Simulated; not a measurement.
# Eu2As2Mn2F2, PBE: a self-consistent calculation at fixed positions

Program: an electronic-structure code (development build), plane waves with its own PAW datasets. The cell is strained, with displaced atoms. It was generated, and needn't be a real material.

## Input

Lengths are in Å, energies in eV and positions fractional. Keys for the starting density, mixing and convergence are left out.

```yaml
crystal:
  lattice:
    - [4.094772, 0.001246, -0.065219]
    - [0.001246, 4.044378, 0.018529]
    - [-0.143715, 0.04083, 9.00027]
  atoms:
    - { symbol: Eu, position: [0.499213, 0.026908, 0.334962], spin: 7.0 }
    - { symbol: Eu, position: [0.03639, 0.467417, 0.654029], spin: -7.0 }
    - { symbol: As, position: [0.989865, 0.486908, 0.17983] }
    - { symbol: As, position: [0.49837, 0.037523, 0.824251] }
    - { symbol: Mn, position: [0.004667, 0.973358, 0.997426], spin: 4.5 }
    - { symbol: Mn, position: [0.493667, 0.453121, 0.9954], spin: -4.5 }
    - { symbol: F, position: [0.503324, 0.537077, 0.5162] }
    - { symbol: F, position: [0.011945, 0.999684, 0.485922] }
kpoints:
  mp_grid: { grid: [5, 5, 2], shift: [0.5, 0.0, 0.0] }
magnetization:
  spin_polarized: true
scf:
  occupations: { method: fermi_dirac }
hamiltonian:
  pseudopotentials: { kind: paw }
  xc: pbe
basis:
  ecutwfc: 420
```

## Result

- Free energy: -36668.4835 eV per cell, -4583.5604 eV per atom (its zero depends on the PAW datasets)
- Energy extrapolated to zero smearing: -36668.3881 eV per cell
- Valence electrons: 108
- k-points at the start of the run: 26
- Spin: collinear
- Total spin moment of the cell: about 0.1 μB

Electrons near each atom are the smooth valence density's integral over a sphere (radii in Å: Eu 1.40, As 1.40, Mn 1.40, F 0.96). The spheres may overlap, only waves up to 11 Å⁻¹ are summed, and the values aren't ionic charges. The spin moments are the program's own, from other spheres that don't overlap.

| Atom | Electrons | Spin moment, μB |
|---|---|---|
| Eu 1 | 14.77 | 6.55 |
| Eu 2 | 14.80 | -6.49 |
| As 3 | 14.22 | -0.03 |
| As 4 | 14.32 | 0.01 |
| Mn 5 | 14.25 | 3.46 |
| Mn 6 | 14.35 | -3.23 |
| F 7 | 6.72 | 0.00 |
| F 8 | 6.72 | 0.00 |

Long-wave Fourier components of the smooth valence density, as its integral over the cell times exp(-iG·r), in electrons:

| h k l | d, Å | Re | Im |
|---|---|---|---|
| 0 0 1 | 8.997 | 10.7 | -0.01 |
| 0 0 2 | 4.498 | 11.3 | 0.60 |
| 1 0 0 | 4.093 | -0.36 | -3.37 |
| 0 1 0 | 4.044 | 0.31 | -8.34 |
| 1 0 -1 | 3.771 | -3.63 | 4.11 |
| 0 1 1 | 3.701 | 2.65 | -2.10 |
| 1 0 1 | 3.682 | 2.05 | -1.58 |
| 0 1 -1 | 3.676 | -0.80 | -2.26 |
| 1 0 -2 | 3.077 | 2.31 | 31.5 |
| 0 1 2 | 3.021 | 1.06 | 38.4 |
| 0 0 3 | 2.999 | 9.62 | 4.39 |
| 0 1 -2 | 2.994 | -1.42 | -31.3 |
| 1 0 2 | 2.981 | -0.37 | -31.8 |
| 1 1 0 | 2.878 | -7.86 | 5.50 |

This state isn't known to be the ground state.
